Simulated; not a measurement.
# Zn4La4, r2SCAN: a self-consistent calculation at fixed positions

Program: an electronic-structure code (development build), plane waves with its own PAW datasets. The cell is a slab in vacuum. It was generated, and needn't be a real material.

## Input

Lengths are in Å, energies in eV and positions fractional. Keys for the starting density, mixing and convergence are left out.

```yaml
crystal:
  lattice:
    - [5.516751, 0.0, 0.0]
    - [-2.691076, 4.633425, 0.0]
    - [0.0, 0.0, 24.77576892]
  atoms:
    - { symbol: Zn, position: [0.277934, 0.744621, 0.39041718] }
    - { symbol: Zn, position: [0.559124, 0.419633, 0.47720944] }
    - { symbol: Zn, position: [0.90042, 0.098235, 0.56549205] }
    - { symbol: Zn, position: [0.207811, 0.754715, 0.65692286] }
    - { symbol: La, position: [0.577648, 0.413522, 0.34307714] }
    - { symbol: La, position: [0.893343, 0.074394, 0.43778422] }
    - { symbol: La, position: [0.231881, 0.778524, 0.52190175] }
    - { symbol: La, position: [0.52484, 0.414443, 0.61177507] }
kpoints:
  mp_grid: { grid: [4, 4, 1], shift: [0.5, 0.5, 0.0] }
magnetization:
  spin_polarized: false
scf:
  occupations: { method: methfessel_paxton, width: 0.0336 }
  lower_state_search: "off"
hamiltonian:
  pseudopotentials: { kind: paw }
  xc: r2scan
efield:
  axis: 3
  dipole_correction: true
  amplitude: -0.132
basis:
  ecutwfc: 500
```

## Result

- Free energy: -38360.3681 eV per cell, -4795.0460 eV per atom (its zero depends on the PAW datasets)
- Energy extrapolated to zero smearing: -38360.3683 eV per cell
- Valence electrons: 92
- k-points at the start of the run: 8
- Spin: not polarised

Electrons near each atom are the smooth valence density's integral over a sphere (radii in Å: Zn 1.40, La 1.40). The spheres may overlap, only waves up to 11 Å⁻¹ are summed, and the values aren't ionic charges.

| Atom | Electrons |
|---|---|
| Zn 1 | 11.14 |
| Zn 2 | 11.16 |
| Zn 3 | 11.13 |
| Zn 4 | 10.98 |
| La 5 | 8.09 |
| La 6 | 8.17 |
| La 7 | 8.16 |
| La 8 | 8.11 |

Long-wave Fourier components of the smooth valence density, as its integral over the cell times exp(-iG·r), in electrons:

| h k l | d, Å | Re | Im |
|---|---|---|---|
| 0 0 1 | 24.776 | -73.5 | 0.82 |
| 0 0 2 | 12.388 | 31.8 | -0.72 |
| 0 0 3 | 8.259 | 4.19 | -0.64 |
| 0 0 4 | 6.194 | -16.0 | 2.21 |
| 0 0 5 | 4.955 | 7.25 | -2.08 |
| 1 0 0 | 4.771 | -6.91 | -8.59 |
| 1 -1 0 | 4.710 | -5.02 | -4.73 |
| 1 0 1 | 4.684 | 8.81 | 11.0 |
| 1 0 -1 | 4.684 | 0.13 | -2.51 |
| 0 1 0 | 4.633 | -4.70 | 6.29 |
| 1 -1 1 | 4.627 | 0.99 | -1.23 |
| 1 -1 -1 | 4.627 | 2.11 | 4.38 |
| 0 1 1 | 4.554 | -0.89 | 1.60 |
| 0 1 -1 | 4.554 | 4.96 | -6.41 |

This state isn't known to be the ground state.
